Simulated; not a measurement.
# Pd3Gd, PBE: a self-consistent calculation at fixed positions

Program: an electronic-structure code (development build), plane waves with its own PAW datasets. The cell matches entry 1522422 of the Crystallography Open Database, at 1.037 times its volume per atom.

## Input

Lengths are in Å, energies in eV and positions fractional. Keys for the starting density, mixing and convergence are left out.

```yaml
crystal:
  lattice:
    - [4.12962691, 0.0, 0.0]
    - [0.0, 4.12962691, 0.0]
    - [0.0, 0.0, 4.12962691]
  atoms:
    - { symbol: Pd, position: [0.0, 0.5, 0.5] }
    - { symbol: Pd, position: [0.5, 0.0, 0.5] }
    - { symbol: Pd, position: [0.5, 0.5, 0.0] }
    - { symbol: Gd, position: [0.0, 0.0, 0.0] }
kpoints:
  mp_grid: { grid: [4, 4, 4], shift: [0.0, 0.0, 0.0] }
magnetization:
  spin_polarized: true
scf:
  occupations: { method: tetrahedron }
hamiltonian:
  pseudopotentials: { kind: paw }
  xc: pbe
basis:
  ecutwfc: 420
```

## Result

- Free energy: -30254.1562 eV per cell, -7563.5390 eV per atom (its zero depends on the PAW datasets)
- Valence electrons: 72
- k-points at the start of the run: 10
- Spin: collinear
- Total spin moment of the cell: about 7.1 μB

Electrons near each atom are the smooth valence density's integral over a sphere (radii in Å: Pd 1.40, Gd 1.40). The spheres may overlap, only waves up to 11 Å⁻¹ are summed, and the values aren't ionic charges. The spin moments are the program's own, from other spheres that don't overlap.

| Atom | Electrons | Spin moment, μB |
|---|---|---|
| Pd 1 | 17.32 | 0.01 |
| Pd 2 | 17.32 | 0.01 |
| Pd 3 | 17.32 | 0.01 |
| Gd 4 | 15.88 | 6.94 |

Long-wave Fourier components of the smooth valence density, as its integral over the cell times exp(-iG·r), in electrons:

| h k l | d, Å | Re | Im |
|---|---|---|---|
| 0 0 1 | 4.130 | -1.17 | 0.00 |
| 0 1 0 | 4.130 | -1.17 | 0.00 |
| 1 0 0 | 4.130 | -1.17 | 0.00 |
| 0 1 1 | 2.920 | -1.24 | 0.00 |
| 0 1 -1 | 2.920 | -1.24 | 0.00 |
| 1 0 1 | 2.920 | -1.24 | 0.00 |
| 1 0 -1 | 2.920 | -1.24 | 0.00 |
| 1 1 0 | 2.920 | -1.24 | 0.00 |
| 1 -1 0 | 2.920 | -1.24 | 0.00 |
| 1 1 1 | 2.384 | 36.2 | 0.00 |
| 1 1 -1 | 2.384 | 36.2 | 0.00 |
| 1 -1 1 | 2.384 | 36.2 | 0.00 |
| 1 -1 -1 | 2.384 | 36.2 | 0.00 |
| 0 0 2 | 2.065 | 30.1 | 0.00 |

This state isn't known to be the ground state.
